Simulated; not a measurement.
# F3Pr, r2SCANh: a self-consistent calculation at fixed positions

Program: an electronic-structure code (development build), plane waves with its own PAW datasets. The cell is a known structure type with other elements put in, at an estimated volume. It was generated, and needn't be a real material.

## Input

Lengths are in Å, energies in eV and positions fractional. Keys for the starting density, mixing and convergence are left out.

```yaml
crystal:
  lattice:
    - [0.0, 3.71120635, 0.0]
    - [3.71120635, 0.0, 0.0]
    - [1.85560268, 1.85560268, -3.23758144]
  atoms:
    - { symbol: F, position: [0.25, 0.75, 0.5] }
    - { symbol: F, position: [0.75, 0.25, 0.5] }
    - { symbol: Pr, position: [0.0, 0.0, 0.0], spin: 2.0 }
    - { symbol: F, position: [0.5, 0.5, 0.0] }
kpoints:
  mp_grid: { grid: [6, 6, 6], shift: [0, 0, 0] }
magnetization:
  spin_polarized: true
scf:
  occupations: { method: fermi_dirac }
hamiltonian:
  pseudopotentials: { kind: paw }
  xc: r2scanh
basis:
  ecutwfc: 500
```

## Result

- Free energy: -9385.3864 eV per cell, -2346.3466 eV per atom (its zero depends on the PAW datasets)
- Energy extrapolated to zero smearing: -9385.3864 eV per cell
- Valence electrons: 34
- k-points at the start of the run: 30
- Spin: collinear
- Total spin moment of the cell: about 2.0 μB

Electrons near each atom are the smooth valence density's integral over a sphere (radii in Å: F 0.96, Pr 1.40). The spheres may overlap, only waves up to 11 Å⁻¹ are summed, and the values aren't ionic charges. The spin moments are the program's own, from other spheres that don't overlap.

| Atom | Electrons | Spin moment, μB |
|---|---|---|
| F 1 | 6.81 | -0.01 |
| F 2 | 6.81 | -0.01 |
| Pr 3 | 10.22 | 1.93 |
| F 4 | 6.78 | -0.01 |

Long-wave Fourier components of the smooth valence density, as the integral over the cell of the density times exp(-iG·r), in electrons:

| h k l | d, Å | Re | Im |
|---|---|---|---|
| 0 0 1 | 3.238 | 0.41 | 0.00 |
| 0 1 0 | 3.220 | 0.35 | 0.00 |
| 1 0 0 | 3.220 | 0.35 | 0.00 |
| 0 1 1 | 3.220 | 0.34 | 0.00 |
| 1 0 1 | 3.220 | 0.34 | 0.00 |
| 1 1 1 | 2.624 | -0.52 | 0.00 |
| 1 -1 0 | 2.624 | -0.54 | 0.00 |
| 1 1 0 | 2.039 | 15.0 | 0.00 |
| 1 -1 1 | 2.039 | 15.0 | 0.00 |
| 1 -1 -1 | 2.039 | 15.0 | 0.00 |
| 1 1 2 | 2.039 | 15.0 | 0.00 |
| 0 1 -1 | 1.866 | -1.72 | 0.00 |
| 1 0 -1 | 1.866 | -1.72 | 0.00 |
| 0 1 2 | 1.866 | -1.73 | 0.00 |

This state isn't known to be the ground state. A hybrid can settle in a wrong state on a partly filled d or f shell, so these values are doubtful.
